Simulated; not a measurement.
# RbF3V, r2SCAN: a self-consistent calculation at fixed positions

Program: an electronic-structure code (development build), plane waves with its own PAW datasets. The cell is disordered. It was generated, and needn't be a real material.

## Input

Lengths are in Å, energies in eV and positions fractional. Keys for the starting density, mixing and convergence are left out.

```yaml
crystal:
  lattice:
    - [4.336104, 0.313533, -0.066794]
    - [0.921465, 3.919668, -1.046616]
    - [0.796736, 0.17635, 4.423966]
  atoms:
    - { symbol: Rb, position: [0.743382, 0.606542, 0.559143] }
    - { symbol: F, position: [0.018051, 0.0064, 0.810141] }
    - { symbol: F, position: [0.960885, 0.378827, 0.986819] }
    - { symbol: F, position: [0.21898, 0.045593, 0.499245] }
    - { symbol: V, position: [0.438273, 0.281664, 0.070055] }
kpoints:
  mp_grid: { grid: [5, 5, 4], shift: [0.0, 0.0, 0.5] }
magnetization:
  spin_polarized: false
scf:
  occupations: { method: cold, width: 0.153 }
  lower_state_search: "off"
hamiltonian:
  pseudopotentials: { kind: paw }
  xc: r2scan
basis:
  ecutwfc: 500
```

## Result

- Free energy: -8614.3667 eV per cell, -1722.8733 eV per atom (its zero depends on the PAW datasets)
- Energy extrapolated to zero smearing: -8614.3638 eV per cell
- Valence electrons: 43
- k-points at the start of the run: 50
- Spin: not polarised

Electrons near each atom are the smooth valence density's integral over a sphere (radii in Å: Rb 1.40, F 0.96, V 1.40). The spheres may overlap, only waves up to 11 Å⁻¹ are summed, and the values aren't ionic charges.

| Atom | Electrons |
|---|---|
| Rb 1 | 7.61 |
| F 2 | 6.88 |
| F 3 | 6.85 |
| F 4 | 6.76 |
| V 5 | 11.62 |

Long-wave Fourier components of the smooth valence density, as its integral over the cell times exp(-iG·r), in electrons:

| h k l | d, Å | Re | Im |
|---|---|---|---|
| 0 0 1 | 4.316 | 5.83 | 4.08 |
| 1 0 0 | 4.048 | 3.96 | -3.35 |
| 0 1 0 | 3.869 | 1.36 | -12.0 |
| 1 1 0 | 3.417 | -2.57 | -6.62 |
| 1 0 1 | 3.359 | -3.38 | 8.61 |
| 0 1 -1 | 3.285 | -1.41 | -17.0 |
| 1 1 -1 | 2.696 | -4.96 | 5.84 |
| 1 0 -1 | 2.665 | 1.81 | -7.94 |
| 1 1 1 | 2.662 | 5.32 | 14.3 |
| 0 1 1 | 2.596 | -8.96 | -6.56 |
| 1 -1 1 | 2.427 | -4.54 | 6.25 |
| 1 -1 0 | 2.426 | 8.67 | -10.5 |
| 0 0 2 | 2.158 | 11.2 | -2.70 |
| 1 0 2 | 2.115 | -2.07 | 5.34 |

This state isn't known to be the ground state.
